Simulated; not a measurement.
# Te6Mo6Ag, a composed functional: a self-consistent calculation at fixed positions

Program: an electronic-structure code (development build), plane waves with its own PAW datasets. The cell is strained, with displaced atoms. It was generated, and needn't be a real material.

## Input

Lengths are in Å, energies in eV and positions fractional. Keys for the starting density, mixing and convergence are left out.

```yaml
crystal:
  lattice:
    - [0.020148, 4.456284, -0.038253]
    - [8.621013, -2.189802, 0.218389]
    - [4.160899, 0.086071, -7.689118]
  atoms:
    - { symbol: Te, position: [0.873719, 0.765692, 0.64729] }
    - { symbol: Te, position: [0.105782, 0.225236, 0.361791] }
    - { symbol: Mo, position: [0.717518, 0.432531, 0.696191] }
    - { symbol: Mo, position: [0.283518, 0.561529, 0.314443] }
    - { symbol: Ag, position: [0.989089, 0.003696, 0.991621] }
    - { symbol: Mo, position: [0.840619, 0.692903, 0.383976] }
    - { symbol: Mo, position: [0.160085, 0.302671, 0.62539] }
    - { symbol: Te, position: [0.811995, 0.635494, 0.097644] }
    - { symbol: Te, position: [0.172305, 0.360409, 0.903154] }
    - { symbol: Te, position: [0.522783, 0.0725, 0.7444] }
    - { symbol: Te, position: [0.460948, 0.921906, 0.262173] }
    - { symbol: Mo, position: [0.692331, 0.37153, 0.433453] }
    - { symbol: Mo, position: [0.309796, 0.620937, 0.579295] }
kpoints:
  mp_grid: { grid: [4, 3, 3], shift: [0.5, 0.5, 0.5] }
magnetization:
  spin_polarized: false
scf:
  occupations: { method: gaussian, width: 0.0626 }
  lower_state_search: "off"
hamiltonian:
  pseudopotentials: { kind: paw }
  xc: { exchange: slater, correlation: pbe }
basis:
  ecutwfc: 420
```

## Result

- Free energy: -76794.2127 eV per cell, -5907.2471 eV per atom (its zero depends on the PAW datasets)
- Energy extrapolated to zero smearing: -76794.2068 eV per cell
- Valence electrons: 199
- k-points at the start of the run: 18
- Spin: not polarised

Electrons near each atom are the smooth valence density's integral over a sphere (radii in Å: Te 1.40, Mo 1.40, Ag 1.40). The spheres may overlap, only waves up to 11 Å⁻¹ are summed, and the values aren't ionic charges.

| Atom | Electrons |
|---|---|
| Te 1 | 14.26 |
| Te 2 | 14.23 |
| Mo 3 | 13.07 |
| Mo 4 | 13.03 |
| Ag 5 | 18.01 |
| Mo 6 | 13.07 |
| Mo 7 | 13.12 |
| Te 8 | 14.20 |
| Te 9 | 14.28 |
| Te 10 | 14.15 |
| Te 11 | 14.12 |
| Mo 12 | 13.08 |
| Mo 13 | 13.11 |

Long-wave Fourier components of the smooth valence density, as its integral over the cell times exp(-iG·r), in electrons:

| h k l | d, Å | Re | Im |
|---|---|---|---|
| 0 0 1 | 7.782 | -28.6 | 3.18 |
| 0 1 0 | 7.686 | -21.4 | -1.07 |
| 0 1 1 | 7.410 | 50.1 | -0.29 |
| 0 1 -1 | 4.533 | 7.50 | -0.16 |
| 0 1 2 | 4.364 | 18.5 | 1.61 |
| 0 2 1 | 4.313 | 19.3 | 0.25 |
| 1 -1 0 | 4.280 | 20.5 | 1.78 |
| 1 0 0 | 4.279 | 19.2 | 1.52 |
| 1 0 1 | 4.000 | 10.6 | 1.64 |
| 1 -1 -1 | 3.937 | 7.37 | -0.41 |
| 0 0 2 | 3.891 | -6.22 | 2.63 |
| 0 2 0 | 3.843 | 1.23 | -1.44 |
| 0 2 2 | 3.705 | -15.5 | 0.63 |
| 1 -1 1 | 3.587 | 17.0 | 1.88 |

This state isn't known to be the ground state.
